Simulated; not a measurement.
# Ru2USi2, PBE: a self-consistent calculation at fixed positions

Program: an electronic-structure code (development build), plane waves with its own PAW datasets. The cell matches entry 1538774 of the Crystallography Open Database, at 1.000 times its volume per atom.

## Input

Lengths are in Å, energies in eV and positions fractional. Keys for the starting density, mixing and convergence are left out.

```yaml
crystal:
  lattice:
    - [-2.06199157, 2.06199157, 4.79098041]
    - [2.06199157, -2.06199157, 4.79098041]
    - [2.06199157, 2.06199157, -4.79098041]
  atoms:
    - { symbol: Ru, position: [0.75, 0.25, 0.5] }
    - { symbol: Ru, position: [0.25, 0.75, 0.5] }
    - { symbol: U, position: [0.0, 0.0, 0.0] }
    - { symbol: Si, position: [0.371, 0.371, 0.0] }
    - { symbol: Si, position: [0.629, 0.629, 0.0] }
kpoints:
  mp_grid: { grid: [5, 5, 6], shift: [0.0, 0.0, 0.5] }
magnetization:
  spin_polarized: true
scf:
  occupations: { method: fermi_dirac }
hamiltonian:
  pseudopotentials: { kind: paw }
  xc: pbe
basis:
  ecutwfc: 420
```

## Result

- Free energy: -27122.8989 eV per cell, -5424.5798 eV per atom (its zero depends on the PAW datasets)
- Energy extrapolated to zero smearing: -27122.8079 eV per cell
- Valence electrons: 54
- k-points at the start of the run: 45
- Spin: collinear
- Total spin moment of the cell: about 1.8 μB

Electrons near each atom are the smooth valence density's integral over a sphere (radii in Å: Ru 1.40, U 1.40, Si 1.40). The spheres may overlap, only waves up to 11 Å⁻¹ are summed, and the values aren't ionic charges. The spin moments are the program's own, from other spheres that don't overlap.

| Atom | Electrons | Spin moment, μB |
|---|---|---|
| Ru 1 | 15.56 | -0.10 |
| Ru 2 | 15.56 | -0.10 |
| U 3 | 10.82 | 1.78 |
| Si 4 | 4.09 | -0.01 |
| Si 5 | 4.09 | -0.01 |

Long-wave Fourier components of the smooth valence density, as the integral over the cell of the density times exp(-iG·r), in electrons:

| h k l | d, Å | Re | Im |
|---|---|---|---|
| 1 1 -1 | 4.791 | -16.9 | 0.00 |
| 0 1 0 | 3.788 | 5.01 | 0.00 |
| 0 1 -1 | 3.788 | 5.01 | 0.00 |
| 1 0 0 | 3.788 | 5.01 | 0.00 |
| 1 0 -1 | 3.788 | 5.01 | 0.00 |
| 0 0 1 | 2.916 | -11.7 | 0.00 |
| 1 -1 0 | 2.916 | -11.7 | 0.00 |
| 1 2 -2 | 2.525 | 4.78 | 0.00 |
| 1 2 -1 | 2.525 | 4.78 | 0.00 |
| 2 1 -2 | 2.525 | 4.78 | 0.00 |
| 2 1 -1 | 2.525 | 4.78 | 0.00 |
| 0 2 -1 | 2.491 | 19.5 | 0.00 |
| 1 1 0 | 2.491 | 19.5 | 0.00 |
| 1 1 -2 | 2.491 | 19.5 | 0.00 |

This state isn't known to be the ground state. An open f shell has many self-consistent states, and a run often ends in a higher one.
